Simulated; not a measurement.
# Br4F4Tm4, PBE: a self-consistent calculation at fixed positions

Program: an electronic-structure code (development build), plane waves with its own PAW datasets. The cell is a known structure type with other elements put in, then strained and with its atoms displaced. It was generated, and needn't be a real material.

## Input

Lengths are in Å, energies in eV and positions fractional. Keys for the starting density, mixing and convergence are left out.

```yaml
crystal:
  lattice:
    - [7.936412, -0.009275, 0.008932]
    - [-0.004637, 3.9568, -0.003631]
    - [3.977154, -0.011912, 7.964137]
  atoms:
    - { symbol: Br, position: [0.419307, 0.99268, 0.655279] }
    - { symbol: Br, position: [0.934167, 0.990432, 0.645209] }
    - { symbol: Br, position: [0.328862, 0.502889, 0.354622] }
    - { symbol: Br, position: [0.814465, 0.526939, 0.347397] }
    - { symbol: F, position: [0.018358, 0.013185, 0.004298] }
    - { symbol: F, position: [0.493258, 0.003178, 0.99983] }
    - { symbol: F, position: [0.241568, 0.48962, 0.013914] }
    - { symbol: F, position: [0.759483, 0.486866, 0.99707] }
    - { symbol: Tm, position: [0.166584, 0.980412, 0.151647], spin: 2.0 }
    - { symbol: Tm, position: [0.663629, 0.983619, 0.147115], spin: 2.0 }
    - { symbol: Tm, position: [0.06074, 0.483771, 0.863355], spin: 2.0 }
    - { symbol: Tm, position: [0.571008, 0.490503, 0.868915], spin: 2.0 }
kpoints:
  mp_grid: { grid: [3, 5, 3], shift: [0.5, 0.0, 0.0] }
magnetization:
  spin_polarized: true
scf:
  occupations: { method: fermi_dirac }
hamiltonian:
  pseudopotentials: { kind: paw }
  xc: pbe
basis:
  ecutwfc: 420
```

## Result

- Free energy: -66033.2368 eV per cell, -5502.7697 eV per atom (its zero depends on the PAW datasets)
- Energy extrapolated to zero smearing: -66032.8191 eV per cell
- Valence electrons: 148
- k-points at the start of the run: 23
- Spin: collinear
- Total spin moment of the cell: about 4.0 μB

Electrons near each atom are the smooth valence density's integral over a sphere (radii in Å: Br 1.40, F 0.96, Tm 1.40). The spheres may overlap, only waves up to 11 Å⁻¹ are summed, and the values aren't ionic charges. The spin moments are the program's own, from other spheres that don't overlap.

| Atom | Electrons | Spin moment, μB |
|---|---|---|
| Br 1 | 6.05 | 0.00 |
| Br 2 | 6.05 | 0.00 |
| Br 3 | 6.07 | 0.00 |
| Br 4 | 6.08 | 0.00 |
| F 5 | 6.80 | 0.00 |
| F 6 | 6.79 | 0.00 |
| F 7 | 6.77 | 0.00 |
| F 8 | 6.80 | 0.00 |
| Tm 9 | 21.03 | 1.05 |
| Tm 10 | 20.95 | 0.97 |
| Tm 11 | 21.02 | 1.03 |
| Tm 12 | 21.00 | 1.00 |

Long-wave Fourier components of the smooth valence density, as its integral over the cell times exp(-iG·r), in electrons:

| h k l | d, Å | Re | Im |
|---|---|---|---|
| 0 0 1 | 7.960 | 66.0 | -3.20 |
| 1 0 1 | 7.109 | -0.95 | 1.56 |
| 1 0 0 | 7.096 | 0.67 | -0.30 |
| 1 0 2 | 4.416 | -3.41 | 0.02 |
| 1 0 -1 | 4.407 | 1.20 | -0.52 |
| 0 0 2 | 3.980 | 4.03 | 0.31 |
| 2 0 1 | 3.968 | -0.06 | -4.19 |
| 0 1 0 | 3.957 | -0.04 | 0.89 |
| 2 0 2 | 3.554 | -1.37 | 38.2 |
| 2 0 0 | 3.548 | 6.43 | -44.4 |
| 0 1 -1 | 3.546 | -8.09 | 39.2 |
| 0 1 1 | 3.541 | 2.84 | -42.5 |
| 1 -1 1 | 3.462 | -1.57 | -1.47 |
| 1 -1 0 | 3.458 | -0.56 | -1.75 |

This state isn't known to be the ground state. An open f shell has many self-consistent states, and a run often ends in a higher one.
